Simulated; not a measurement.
# VF6Cs2Tl, a composed functional: a self-consistent calculation at fixed positions

Program: an electronic-structure code (development build), plane waves with its own PAW datasets. The cell is strained, with displaced atoms. It was generated, and needn't be a real material.

## Input

Lengths are in Å, energies in eV and positions fractional. Keys for the starting density, mixing and convergence are left out.

```yaml
crystal:
  lattice:
    - [-0.023268, 4.640616, 4.647139]
    - [4.631565, -0.024129, 4.648001]
    - [4.632711, 4.642623, -0.025275]
  atoms:
    - { symbol: V, position: [0.964812, 0.007811, 0.998486] }
    - { symbol: F, position: [0.772759, 0.199075, 0.231862] }
    - { symbol: F, position: [0.1784, 0.815456, 0.196524] }
    - { symbol: F, position: [0.216797, 0.811822, 0.745862] }
    - { symbol: F, position: [0.780832, 0.226642, 0.808183] }
    - { symbol: F, position: [0.248738, 0.151292, 0.813256] }
    - { symbol: F, position: [0.794179, 0.762446, 0.196923] }
    - { symbol: Cs, position: [0.291653, 0.246141, 0.229916] }
    - { symbol: Cs, position: [0.762578, 0.738949, 0.759825] }
    - { symbol: Tl, position: [0.517874, 0.501706, 0.513316] }
kpoints:
  mp_grid: { grid: [4, 4, 4], shift: [0.0, 0.5, 0.0] }
magnetization:
  spin_polarized: false
scf:
  occupations: { method: fermi_dirac }
  lower_state_search: "off"
hamiltonian:
  pseudopotentials: { kind: paw }
  xc: { exchange: rpw86, correlation: lyp }
basis:
  ecutwfc: 420
```

## Result

- Free energy: -30796.7465 eV per cell, -3079.6746 eV per atom (its zero depends on the PAW datasets)
- Energy extrapolated to zero smearing: -30796.5684 eV per cell
- Valence electrons: 86
- k-points at the start of the run: 32
- Spin: not polarised

Electrons near each atom are the smooth valence density's integral over a sphere (radii in Å: V 1.40, F 0.96, Cs 1.40, Tl 1.40). The spheres may overlap, only waves up to 11 Å⁻¹ are summed, and the values aren't ionic charges.

| Atom | Electrons |
|---|---|
| V 1 | 13.07 |
| F 2 | 6.69 |
| F 3 | 6.70 |
| F 4 | 6.67 |
| F 5 | 6.77 |
| F 6 | 6.67 |
| F 7 | 6.70 |
| Cs 8 | 6.65 |
| Cs 9 | 6.65 |
| Tl 10 | 11.14 |

Long-wave Fourier components of the smooth valence density, as its integral over the cell times exp(-iG·r), in electrons:

| h k l | d, Å | Re | Im |
|---|---|---|---|
| 0 0 1 | 5.383 | 11.5 | 0.80 |
| 0 1 0 | 5.381 | 12.8 | 0.17 |
| 1 0 0 | 5.380 | 7.53 | 3.89 |
| 1 1 1 | 5.344 | 10.4 | 4.14 |
| 1 1 0 | 4.660 | 23.2 | 0.30 |
| 1 0 1 | 4.654 | 23.9 | 0.01 |
| 0 1 1 | 4.644 | 22.3 | -1.40 |
| 0 1 -1 | 3.302 | 16.7 | -2.51 |
| 1 0 -1 | 3.298 | 13.0 | 3.33 |
| 1 -1 0 | 3.295 | 14.1 | -7.62 |
| 2 1 1 | 3.284 | 13.6 | -0.20 |
| 1 2 1 | 3.281 | 15.1 | -6.59 |
| 1 1 2 | 3.279 | 14.4 | -1.38 |
| 1 1 -1 | 2.816 | -5.94 | 0.52 |

This state isn't known to be the ground state.
